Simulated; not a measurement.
# Ta6Au2, PBE with spin-orbit coupling: a self-consistent calculation at fixed positions

Program: an electronic-structure code (development build), plane waves with its own PAW datasets. The cell matches entry 1510309 of the Crystallography Open Database, at 0.987 times its volume per atom.

## Input

Lengths are in Å, energies in eV and positions fractional. Keys for the starting density, mixing and convergence are left out.

```yaml
crystal:
  lattice:
    - [5.196532, 0.0, 0.0]
    - [0.0, 5.196532, 0.0]
    - [0.0, 0.0, 5.196532]
  atoms:
    - { symbol: Ta, position: [0.25, 0.0, 0.5] }
    - { symbol: Ta, position: [0.5, 0.75, 0.0] }
    - { symbol: Ta, position: [0.75, 0.0, 0.5] }
    - { symbol: Ta, position: [0.5, 0.25, 0.0] }
    - { symbol: Ta, position: [0.0, 0.5, 0.75] }
    - { symbol: Ta, position: [0.0, 0.5, 0.25] }
    - { symbol: Au, position: [0.0, 0.0, 0.0] }
    - { symbol: Au, position: [0.5, 0.5, 0.5] }
kpoints:
  mp_grid: { grid: [4, 4, 4], shift: [0.5, 0.5, 0.5] }
magnetization:
  noncollinear: true
  spin_orbit: true
scf:
  occupations: { method: fermi_dirac, width: 0.0431 }
hamiltonian:
  pseudopotentials: { kind: paw_fr }
  xc: pbe
basis:
  ecutwfc: 420
```

## Result

- Free energy: -86103.1045 eV per cell, -10762.8881 eV per atom (its zero depends on the PAW datasets)
- Energy extrapolated to zero smearing: -86103.0669 eV per cell
- Valence electrons: 116
- k-points at the start of the run: 4
- Spin: spinor wavefunctions, with every site's spin moment under 0.01 μB

Electrons near each atom are the smooth valence density's integral over a sphere (radii in Å: Ta 1.40, Au 1.40). The spheres may overlap, only waves up to 11 Å⁻¹ are summed, and the values aren't ionic charges.

| Atom | Electrons |
|---|---|
| Ta 1 | 11.35 |
| Ta 2 | 11.35 |
| Ta 3 | 11.35 |
| Ta 4 | 11.35 |
| Ta 5 | 11.35 |
| Ta 6 | 11.35 |
| Au 7 | 18.15 |
| Au 8 | 18.15 |

Long-wave Fourier components of the smooth valence density, as its integral over the cell times exp(-iG·r), in electrons:

| h k l | d, Å | Re | Im |
|---|---|---|---|
| 0 1 1 | 3.675 | 10.9 | 0.00 |
| 0 1 -1 | 3.675 | 10.9 | 0.00 |
| 1 0 1 | 3.675 | 10.9 | 0.00 |
| 1 0 -1 | 3.675 | 10.9 | 0.00 |
| 1 1 0 | 3.675 | 10.9 | 0.00 |
| 1 -1 0 | 3.675 | 10.9 | 0.00 |
| 0 0 2 | 2.598 | 31.4 | 0.00 |
| 0 2 0 | 2.598 | 31.4 | 0.00 |
| 2 0 0 | 2.598 | 31.4 | 0.00 |
| 0 1 2 | 2.324 | 18.0 | 0.00 |
| 0 1 -2 | 2.324 | 18.0 | 0.00 |
| 0 2 1 | 2.324 | -18.0 | 0.00 |
| 0 2 -1 | 2.324 | -18.0 | 0.00 |
| 1 0 2 | 2.324 | -18.0 | 0.00 |

This state isn't known to be the ground state.
